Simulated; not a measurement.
# TbSi2Pd2, PBE: a self-consistent calculation at fixed positions

Program: an electronic-structure code (development build), plane waves with its own PAW datasets. The cell is strained, with displaced atoms. It was generated, and needn't be a real material.

## Input

Lengths are in Å, energies in eV and positions fractional. Keys for the starting density, mixing and convergence are left out.

```yaml
crystal:
  lattice:
    - [0.035012, 4.115918, 0.008969]
    - [4.177549, 0.035012, -0.002542]
    - [2.109317, 2.064754, -5.046234]
  atoms:
    - { symbol: Tb, position: [0.00651, 0.914438, 0.026819] }
    - { symbol: Si, position: [0.436784, 0.400014, 0.240309] }
    - { symbol: Si, position: [0.65508, 0.661337, 0.799471] }
    - { symbol: Pd, position: [0.782244, 0.255215, 0.499884] }
    - { symbol: Pd, position: [0.239108, 0.720093, 0.578553] }
kpoints:
  mp_grid: { grid: [5, 5, 4], shift: [0.5, 0.5, 0.5] }
magnetization:
  spin_polarized: false
scf:
  occupations: { method: fermi_dirac }
  lower_state_search: "off"
hamiltonian:
  pseudopotentials: { kind: paw }
  xc: pbe
basis:
  ecutwfc: 420
```

## Result

- Free energy: -25159.4640 eV per cell, -5031.8928 eV per atom (its zero depends on the PAW datasets)
- Energy extrapolated to zero smearing: -25159.0412 eV per cell
- Valence electrons: 63
- k-points at the start of the run: 50
- Spin: not polarised

Electrons near each atom are the smooth valence density's integral over a sphere (radii in Å: Tb 1.40, Si 1.40, Pd 1.40). The spheres may overlap, only waves up to 11 Å⁻¹ are summed, and the values aren't ionic charges.

| Atom | Electrons |
|---|---|
| Tb 1 | 16.96 |
| Si 2 | 3.68 |
| Si 3 | 3.95 |
| Pd 4 | 17.50 |
| Pd 5 | 17.52 |

Long-wave Fourier components of the smooth valence density, as its integral over the cell times exp(-iG·r), in electrons:

| h k l | d, Å | Re | Im |
|---|---|---|---|
| 0 0 1 | 5.049 | -12.4 | 4.51 |
| 0 1 1 | 3.862 | 6.04 | 6.66 |
| 0 1 0 | 3.858 | 6.22 | 7.35 |
| 1 0 0 | 3.817 | 14.6 | 0.03 |
| 1 0 1 | 3.805 | 13.7 | -2.62 |
| 1 1 1 | 2.957 | -9.90 | 7.87 |
| 1 -1 0 | 2.907 | -11.0 | -3.12 |
| 0 1 2 | 2.623 | 17.7 | -1.24 |
| 0 1 -1 | 2.619 | 15.5 | 9.01 |
| 1 0 -1 | 2.611 | 3.21 | -0.16 |
| 1 0 2 | 2.600 | 3.92 | -0.25 |
| 1 1 0 | 2.554 | 28.4 | 5.01 |
| 1 1 2 | 2.549 | 27.4 | -7.64 |
| 0 0 2 | 2.525 | 23.8 | -11.3 |

This state isn't known to be the ground state.
